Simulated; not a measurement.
# Li2K2Se2, PBEsol: a self-consistent calculation at fixed positions

Program: an electronic-structure code (development build), plane waves with its own PAW datasets. The cell is a slab in vacuum. It was generated, and needn't be a real material.

## Input

Lengths are in Å, energies in eV and positions fractional. Keys for the starting density, mixing and convergence are left out.

```yaml
crystal:
  lattice:
    - [4.39562, 0.0, 0.0]
    - [0.055154, -4.486329, 0.0]
    - [0.0, 0.0, 23.2293839]
  atoms:
    - { symbol: Li, position: [0.313942, 0.769291, 0.57034801] }
    - { symbol: Li, position: [0.798318, 0.274246, 0.56964746] }
    - { symbol: K, position: [0.273019, 0.256904, 0.45711804] }
    - { symbol: K, position: [0.752932, 0.763369, 0.36591586] }
    - { symbol: Se, position: [0.318741, 0.292209, 0.63408414] }
    - { symbol: Se, position: [0.781079, 0.780379, 0.50669925] }
kpoints:
  mp_grid: { grid: [4, 4, 1], shift: [0.5, 0.5, 0.0] }
magnetization:
  spin_polarized: false
scf:
  occupations: { method: methfessel_paxton, width: 0.0989 }
  lower_state_search: "off"
hamiltonian:
  pseudopotentials: { kind: paw }
  xc: pbesol
efield:
  axis: 3
  dipole_correction: true
basis:
  ecutwfc: 420
```

## Result

- Free energy: -14289.9209 eV per cell, -2381.6535 eV per atom (its zero depends on the PAW datasets)
- Energy extrapolated to zero smearing: -14289.9142 eV per cell
- Valence electrons: 56
- k-points at the start of the run: 8
- Spin: not polarised

Electrons near each atom are the smooth valence density's integral over a sphere (radii in Å: Li 1.40, K 1.40, Se 1.40). The spheres may overlap, only waves up to 11 Å⁻¹ are summed, and the values aren't ionic charges.

| Atom | Electrons |
|---|---|
| Li 1 | 2.69 |
| Li 2 | 2.68 |
| K 3 | 7.85 |
| K 4 | 7.83 |
| Se 5 | 14.78 |
| Se 6 | 15.02 |

Long-wave Fourier components of the smooth valence density, as the integral over the cell of the density times exp(-iG·r), in electrons:

| h k l | d, Å | Re | Im |
|---|---|---|---|
| 0 0 1 | 23.229 | -46.2 | 6.17 |
| 0 0 2 | 11.615 | 23.7 | -8.42 |
| 0 0 3 | 7.743 | -3.13 | 5.35 |
| 0 0 4 | 5.807 | -4.16 | 0.86 |
| 0 0 5 | 4.646 | -2.52 | -6.05 |
| 0 1 0 | 4.486 | -0.75 | 0.26 |
| 0 1 1 | 4.405 | 11.8 | -5.44 |
| 0 1 -1 | 4.405 | -12.3 | 0.25 |
| 1 0 0 | 4.395 | -3.99 | 1.14 |
| 1 0 1 | 4.319 | 13.5 | -7.13 |
| 1 0 -1 | 4.319 | -9.29 | 0.73 |
| 0 1 2 | 4.185 | -11.9 | 11.6 |
| 0 1 -2 | 4.185 | 16.9 | 4.40 |
| 1 0 2 | 4.111 | -11.4 | 13.0 |

This state isn't known to be the ground state.
